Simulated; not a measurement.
# SeRb, a composed functional: a self-consistent calculation at fixed positions

Program: an electronic-structure code (development build), plane waves with its own PAW datasets. The cell is a crystal's, with a point defect. It was generated, and needn't be a real material.

## Input

Lengths are in Å, energies in eV and positions fractional. Keys for the starting density, mixing and convergence are left out.

```yaml
crystal:
  lattice:
    - [-0.040518, 4.169919, 3.922528]
    - [4.329732, -0.159398, 4.041408]
    - [4.031164, 3.990231, 0.13917]
  atoms:
    - { symbol: Se, position: [0.018749, 0.944282, 0.116415] }
    - { symbol: Rb, position: [0.265974, 0.216113, 0.311182] }
kpoints:
  mp_grid: { grid: [4, 4, 4], shift: [0.5, 0.5, 0.0] }
magnetization:
  spin_polarized: false
scf:
  occupations: { method: methfessel_paxton, width: 0.0463 }
  lower_state_search: "off"
hamiltonian:
  pseudopotentials: { kind: paw }
  xc: { exchange: slater, correlation: pbe }
basis:
  ecutwfc: 420
```

## Result

- Free energy: -8472.8512 eV per cell, -4236.4256 eV per atom (its zero depends on the PAW datasets)
- Energy extrapolated to zero smearing: -8472.8492 eV per cell
- Valence electrons: 25
- k-points at the start of the run: 32
- Spin: not polarised

Electrons near each atom are the smooth valence density's integral over a sphere (radii in Å: Se 1.40, Rb 1.40). The spheres may overlap, only waves up to 11 Å⁻¹ are summed, and the values aren't ionic charges.

| Atom | Electrons |
|---|---|
| Se 1 | 14.69 |
| Rb 2 | 7.42 |

Long-wave Fourier components of the smooth valence density, as the integral over the cell of the density times exp(-iG·r), in electrons:

| h k l | d, Å | Re | Im |
|---|---|---|---|
| 0 1 0 | 4.929 | 14.3 | -1.49 |
| 1 0 0 | 4.739 | 12.9 | -7.80 |
| 1 1 1 | 4.699 | 13.6 | -0.55 |
| 0 0 1 | 4.483 | 7.69 | -14.5 |
| 0 1 1 | 4.184 | 6.34 | -3.84 |
| 1 0 1 | 4.149 | 3.45 | -7.01 |
| 1 1 0 | 3.906 | 6.78 | 2.27 |
| 1 -1 0 | 3.074 | 13.9 | -6.26 |
| 1 2 1 | 2.951 | 14.6 | -1.84 |
| 2 1 1 | 2.857 | 12.2 | -7.47 |
| 1 1 2 | 2.833 | 6.54 | -12.2 |
| 0 1 -1 | 2.832 | 8.11 | 11.3 |
| 1 0 -1 | 2.768 | 12.0 | 6.94 |
| 0 2 1 | 2.610 | 9.58 | 3.08 |

This state isn't known to be the ground state.
